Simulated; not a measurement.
# Pt4Na2, PBE: a self-consistent calculation at fixed positions

Program: an electronic-structure code (development build), plane waves with its own PAW datasets. The cell matches entry 2020042 of the Crystallography Open Database, at 0.991 times its volume per atom.

## Input

Lengths are in Å, energies in eV and positions fractional. Keys for the starting density, mixing and convergence are left out.

```yaml
crystal:
  lattice:
    - [0.0, 3.729612, 3.729612]
    - [3.729612, 0.0, 3.729612]
    - [3.729612, 3.729612, 0.0]
  atoms:
    - { symbol: Pt, position: [0.5, 0.5, 0.5] }
    - { symbol: Pt, position: [0.0, 0.5, 0.5] }
    - { symbol: Pt, position: [0.5, 0.5, 0.0] }
    - { symbol: Pt, position: [0.5, 0.0, 0.5] }
    - { symbol: Na, position: [0.125, 0.125, 0.125] }
    - { symbol: Na, position: [0.875, 0.875, 0.875] }
kpoints:
  mp_grid: { grid: [4, 4, 4], shift: [0.0, 0.0, 0.0] }
magnetization:
  spin_polarized: false
scf:
  occupations: { method: fermi_dirac }
  lower_state_search: "off"
hamiltonian:
  pseudopotentials: { kind: paw }
  xc: pbe
basis:
  ecutwfc: 420
```

## Result

- Free energy: -53066.7220 eV per cell, -8844.4537 eV per atom (its zero depends on the PAW datasets)
- Energy extrapolated to zero smearing: -53066.6576 eV per cell
- Valence electrons: 90
- k-points at the start of the run: 8
- Spin: not polarised

Electrons near each atom are the smooth valence density's integral over a sphere (radii in Å: Pt 1.40, Na 1.40). The spheres may overlap, only waves up to 11 Å⁻¹ are summed, and the values aren't ionic charges.

| Atom | Electrons |
|---|---|
| Pt 1 | 17.13 |
| Pt 2 | 17.13 |
| Pt 3 | 17.13 |
| Pt 4 | 17.13 |
| Na 5 | 8.41 |
| Na 6 | 8.41 |

Long-wave Fourier components of the smooth valence density, as its integral over the cell times exp(-iG·r), in electrons:

| h k l | d, Å | Re | Im |
|---|---|---|---|
| 0 0 1 | 4.307 | -17.1 | 0.00 |
| 0 1 0 | 4.307 | -17.1 | 0.00 |
| 1 0 0 | 4.307 | -17.1 | 0.00 |
| 1 1 1 | 4.307 | 17.1 | 0.00 |
| 0 1 -1 | 2.637 | 12.4 | 0.00 |
| 1 0 -1 | 2.637 | 12.4 | 0.00 |
| 1 1 2 | 2.637 | -12.4 | 0.00 |
| 1 2 1 | 2.637 | -12.4 | 0.00 |
| 1 -1 0 | 2.637 | 12.4 | 0.00 |
| 2 1 1 | 2.637 | -12.4 | 0.00 |
| 0 1 2 | 2.249 | -23.6 | 0.00 |
| 0 2 1 | 2.249 | -23.6 | 0.00 |
| 1 0 2 | 2.249 | -23.6 | 0.00 |
| 1 1 -1 | 2.249 | 23.6 | 0.00 |

This state isn't known to be the ground state.
